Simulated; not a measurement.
# F6BaPb, PBE: a self-consistent calculation at fixed positions

Program: an electronic-structure code (development build), plane waves with its own PAW datasets. The cell is disordered. It was generated, and needn't be a real material.

## Input

Lengths are in Å, energies in eV and positions fractional. Keys for the starting density, mixing and convergence are left out.

```yaml
crystal:
  lattice:
    - [4.921593, 0.336971, -0.87812]
    - [-0.616649, 5.256293, 1.434839]
    - [-0.169564, 0.262165, 5.271596]
  atoms:
    - { symbol: F, position: [0.86608, 0.599948, 0.69608] }
    - { symbol: F, position: [0.592047, 0.473349, 0.899264] }
    - { symbol: F, position: [0.950672, 0.465313, 0.44306] }
    - { symbol: F, position: [0.683685, 0.900097, 0.714827] }
    - { symbol: F, position: [0.212946, 0.462862, 0.816207] }
    - { symbol: F, position: [0.050213, 0.603418, 0.026477] }
    - { symbol: Ba, position: [0.958114, 0.036548, 0.215069] }
    - { symbol: Pb, position: [0.444639, 0.512257, 0.402667] }
kpoints:
  mp_grid: { grid: [4, 4, 4], shift: [0.5, 0.0, 0.0] }
magnetization:
  spin_polarized: false
scf:
  occupations: { method: fermi_dirac }
  lower_state_search: "off"
hamiltonian:
  pseudopotentials: { kind: paw }
  xc: pbe
basis:
  ecutwfc: 420
```

## Result

- Free energy: -22698.1722 eV per cell, -2837.2715 eV per atom (its zero depends on the PAW datasets)
- Energy extrapolated to zero smearing: -22698.1084 eV per cell
- Valence electrons: 66
- k-points at the start of the run: 32
- Spin: not polarised

Electrons near each atom are the smooth valence density's integral over a sphere (radii in Å: F 0.96, Ba 1.40, Pb 1.40). The spheres may overlap, only waves up to 11 Å⁻¹ are summed, and the values aren't ionic charges.

| Atom | Electrons |
|---|---|
| F 1 | 6.59 |
| F 2 | 6.59 |
| F 3 | 6.67 |
| F 4 | 6.60 |
| F 5 | 6.59 |
| F 6 | 6.66 |
| Ba 7 | 7.26 |
| Pb 8 | 11.76 |

Long-wave Fourier components of the smooth valence density, as the integral over the cell of the density times exp(-iG·r), in electrons:

| h k l | d, Å | Re | Im |
|---|---|---|---|
| 0 1 0 | 5.207 | -28.7 | 6.96 |
| 0 0 1 | 4.931 | -2.68 | 6.66 |
| 1 0 0 | 4.904 | 6.19 | 6.07 |
| 0 1 1 | 4.281 | -2.67 | -4.62 |
| 1 0 -1 | 3.850 | 10.5 | -0.04 |
| 1 -1 0 | 3.625 | 5.45 | 5.30 |
| 1 -1 -1 | 3.569 | -2.44 | -1.95 |
| 1 1 0 | 3.517 | -3.74 | 9.03 |
| 1 0 1 | 3.195 | -2.94 | -5.96 |
| 0 1 -1 | 3.139 | 6.53 | 4.80 |
| 1 1 1 | 2.965 | -1.53 | -8.60 |
| 1 1 -1 | 2.771 | 5.79 | 18.3 |
| 0 2 1 | 2.656 | -8.25 | -1.51 |
| 0 2 0 | 2.603 | 26.6 | -0.73 |

This state isn't known to be the ground state.
